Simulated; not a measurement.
# I2H2O2, a composed functional: a self-consistent calculation at fixed positions

Program: an electronic-structure code (development build), plane waves with its own PAW datasets. The cell is a known structure type with other elements put in, at an estimated volume, with no exact symmetry. It was generated, and needn't be a real material.

## Input

Lengths are in Å, energies in eV and positions fractional. Keys for the starting density, mixing and convergence are left out.

```yaml
crystal:
  lattice:
    - [3.63825392, 0.00901099, 0.03075248]
    - [0.00901099, 3.62041946, -0.03899544]
    - [0.07056783, -0.08948254, 8.3341136]
  atoms:
    - { symbol: I, position: [0.212097, 0.206374, 0.63554] }
    - { symbol: I, position: [0.757192, 0.725123, 0.33373] }
    - { symbol: H, position: [0.259718, 0.287132, 0.237278] }
    - { symbol: H, position: [0.796109, 0.735236, 0.782907] }
    - { symbol: O, position: [0.792333, 0.267787, 0.973087] }
    - { symbol: O, position: [0.283295, 0.733027, 0.007696] }
kpoints:
  mp_grid: { grid: [5, 5, 2], shift: [0.0, 0.5, 0.0] }
magnetization:
  spin_polarized: false
scf:
  occupations: { method: fermi_dirac, width: 0.0281 }
  lower_state_search: "off"
hamiltonian:
  pseudopotentials: { kind: paw }
  xc: { exchange: { b88: 0.71, rpw86: 0.29 }, correlation: pbe }
basis:
  ecutwfc: 420
```

## Result

- Free energy: -16244.3626 eV per cell, -2707.3938 eV per atom (its zero depends on the PAW datasets)
- Energy extrapolated to zero smearing: -16244.3522 eV per cell
- Valence electrons: 48
- k-points at the start of the run: 26
- Spin: not polarised

Electrons near each atom are the smooth valence density's integral over a sphere (radii in Å: I 1.40, H 0.66, O 0.95). The spheres may overlap, only waves up to 11 Å⁻¹ are summed, and the values aren't ionic charges.

| Atom | Electrons |
|---|---|
| I 1 | 14.86 |
| I 2 | 14.85 |
| H 3 | 0.40 |
| H 4 | 0.36 |
| O 5 | 5.09 |
| O 6 | 5.09 |

Long-wave Fourier components of the smooth valence density, as its integral over the cell times exp(-iG·r), in electrons:

| h k l | d, Å | Re | Im |
|---|---|---|---|
| 0 0 1 | 8.332 | -6.35 | -1.08 |
| 0 0 2 | 4.166 | 0.70 | -0.19 |
| 1 0 0 | 3.638 | 3.68 | 0.18 |
| 0 1 0 | 3.620 | 0.08 | 0.26 |
| 1 0 1 | 3.355 | 13.7 | 3.43 |
| 0 1 -1 | 3.346 | -19.2 | -2.10 |
| 1 0 -1 | 3.313 | -17.0 | -0.51 |
| 0 1 1 | 3.294 | 14.8 | 5.32 |
| 0 0 3 | 2.777 | 24.2 | 6.58 |
| 1 0 2 | 2.764 | -19.4 | -4.96 |
| 0 1 -2 | 2.762 | 15.1 | 0.78 |
| 1 0 -2 | 2.717 | 18.3 | -2.20 |
| 0 1 2 | 2.704 | -15.4 | -6.88 |
| 1 1 0 | 2.573 | -9.68 | -6.77 |

This state isn't known to be the ground state.
